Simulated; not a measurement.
# F6TiAg, PBE +U: a self-consistent calculation at fixed positions

Program: an electronic-structure code (development build), plane waves with its own PAW datasets. The cell is strained, with displaced atoms. It was generated, and needn't be a real material.

## Input

Lengths are in Å, energies in eV and positions fractional. Keys for the starting density, mixing and convergence are left out.

```yaml
crystal:
  lattice:
    - [5.095233, -0.052187, -0.005285]
    - [-2.475244, 4.515284, 0.01623]
    - [-0.098824, -2.95051, 4.781936]
  atoms:
    - { symbol: F, position: [0.536828, 0.419201, 0.731627] }
    - { symbol: F, position: [0.374974, 0.509556, 0.278486] }
    - { symbol: Ti, position: [0.522126, 0.989926, 0.495798], spin: 1.0 }
    - { symbol: F, position: [0.299071, 0.894303, 0.759623] }
    - { symbol: F, position: [0.725795, 0.098725, 0.27218] }
    - { symbol: F, position: [0.86944, 0.127209, 0.68964] }
    - { symbol: F, position: [0.140873, 0.876697, 0.281549] }
    - { symbol: Ag, position: [0.021617, 0.013025, 0.001358] }
kpoints:
  mp_grid: { grid: [4, 5, 4], shift: [0.0, 0.5, 0.0] }
magnetization:
  spin_polarized: true
scf:
  occupations: { method: fermi_dirac, width: 0.0204 }
hamiltonian:
  pseudopotentials: { kind: paw }
  xc: pbe
  hubbard:
    projectors: all-electron-ortho-atomic
    sites: [{ species: Ti, l: d, u_eff: 4.97 }]
basis:
  ecutwfc: 420
```

## Result

- Free energy: -14938.8380 eV per cell, -1867.3548 eV per atom (its zero depends on the PAW datasets)
- Energy extrapolated to zero smearing: -14938.8345 eV per cell
- Valence electrons: 73
- k-points at the start of the run: 42
- Spin: collinear
- Total spin moment of the cell: about 1.0 μB

Electrons near each atom are the smooth valence density's integral over a sphere (radii in Å: F 0.96, Ti 1.40, Ag 1.40). The spheres may overlap, only waves up to 11 Å⁻¹ are summed, and the values aren't ionic charges. The spin moments are the program's own, from other spheres that don't overlap.

| Atom | Electrons | Spin moment, μB |
|---|---|---|
| F 1 | 6.67 | 0.08 |
| F 2 | 6.75 | 0.07 |
| Ti 3 | 12.72 | 0.00 |
| F 4 | 6.71 | 0.10 |
| F 5 | 6.78 | 0.04 |
| F 6 | 6.81 | 0.02 |
| F 7 | 6.72 | 0.06 |
| Ag 8 | 17.91 | 0.54 |

Eigenvalues of the Hubbard occupation matrices (spin up; spin down):

- Ti 3 3d: 0.14 0.15 0.15 0.24 0.27; 0.14 0.15 0.16 0.24 0.27

Long-wave Fourier components of the smooth valence density, as the integral over the cell of the density times exp(-iG·r), in electrons:

| h k l | d, Å | Re | Im |
|---|---|---|---|
| 0 0 1 | 4.791 | 0.54 | -0.58 |
| 0 1 -1 | 4.271 | 0.75 | 0.19 |
| 1 -1 0 | 4.244 | 4.93 | 2.26 |
| 1 0 0 | 4.239 | 1.17 | -3.93 |
| 0 1 0 | 3.828 | 29.3 | -3.10 |
| 1 0 -1 | 3.786 | 24.0 | -1.88 |
| 1 -1 1 | 3.738 | 26.0 | -4.53 |
| 1 -1 -1 | 2.810 | 13.7 | -3.94 |
| 0 1 -2 | 2.789 | 17.8 | 0.66 |
| 1 0 1 | 2.788 | 15.3 | -5.75 |
| 1 1 -1 | 2.587 | 2.57 | -4.95 |
| 1 -2 1 | 2.574 | 6.18 | -0.18 |
| 2 -1 0 | 2.547 | 1.86 | -3.78 |
| 0 1 1 | 2.434 | 7.15 | 0.14 |

This state isn't known to be the ground state.
